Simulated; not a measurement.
# Gd2Sb4Cu2, r2SCAN: a self-consistent calculation at fixed positions

Program: an electronic-structure code (development build), plane waves with its own PAW datasets. The cell is a known structure type with other elements put in, then strained and with its atoms displaced. It was generated, and needn't be a real material.

## Input

Lengths are in Å, energies in eV and positions fractional. Keys for the starting density, mixing and convergence are left out.

```yaml
crystal:
  lattice:
    - [4.144845, -0.000296, -0.025574]
    - [-0.000296, 4.196982, -0.024823]
    - [-0.06002, -0.058258, 9.814893]
  atoms:
    - { symbol: Gd, position: [0.26126, 0.256001, 0.252097] }
    - { symbol: Gd, position: [0.752942, 0.75682, 0.749673] }
    - { symbol: Sb, position: [0.246923, 0.243408, 0.651244] }
    - { symbol: Sb, position: [0.755325, 0.755323, 0.348065] }
    - { symbol: Sb, position: [0.741802, 0.258032, 0.496401] }
    - { symbol: Sb, position: [0.260476, 0.746872, 0.499268] }
    - { symbol: Cu, position: [0.757349, 0.237864, 0.002879] }
    - { symbol: Cu, position: [0.245973, 0.754416, 0.998277] }
kpoints:
  mp_grid: { grid: [4, 4, 2], shift: [0.5, 0.0, 0.5] }
magnetization:
  spin_polarized: false
scf:
  occupations: { method: methfessel_paxton, width: 0.0619 }
hamiltonian:
  pseudopotentials: { kind: paw }
  xc: r2scan
basis:
  ecutwfc: 500
```

## Result

- Free energy: -57925.0352 eV per cell, -7240.6294 eV per atom (its zero depends on the PAW datasets)
- Energy extrapolated to zero smearing: -57925.0350 eV per cell
- Valence electrons: 134
- k-points at the start of the run: 16
- Spin: not polarised

Electrons near each atom are the smooth valence density's integral over a sphere (radii in Å: Gd 1.40, Sb 1.40, Cu 1.40). The spheres may overlap, only waves up to 11 Å⁻¹ are summed, and the values aren't ionic charges.

| Atom | Electrons |
|---|---|
| Gd 1 | 16.00 |
| Gd 2 | 15.98 |
| Sb 3 | 13.72 |
| Sb 4 | 13.75 |
| Sb 5 | 13.91 |
| Sb 6 | 13.91 |
| Cu 7 | 18.16 |
| Cu 8 | 18.16 |

Long-wave Fourier components of the smooth valence density, as its integral over the cell times exp(-iG·r), in electrons:

| h k l | d, Å | Re | Im |
|---|---|---|---|
| 0 0 1 | 9.814 | -7.85 | -0.55 |
| 0 0 2 | 4.907 | 21.7 | 0.69 |
| 0 1 0 | 4.197 | 1.85 | 0.04 |
| 1 0 0 | 4.145 | -0.23 | 0.01 |
| 0 1 -1 | 3.875 | 10.6 | -0.88 |
| 0 1 1 | 3.842 | -6.57 | 1.29 |
| 1 0 -1 | 3.835 | 9.29 | -0.85 |
| 1 0 1 | 3.801 | -5.05 | 1.17 |
| 0 0 3 | 3.271 | 30.3 | -1.00 |
| 0 1 -2 | 3.208 | 18.3 | 0.14 |
| 1 0 -2 | 3.186 | 16.9 | -0.17 |
| 0 1 2 | 3.171 | -17.0 | -0.16 |
| 1 0 2 | 3.147 | -16.0 | -0.08 |
| 1 -1 0 | 2.949 | -7.90 | 0.57 |

This state isn't known to be the ground state.
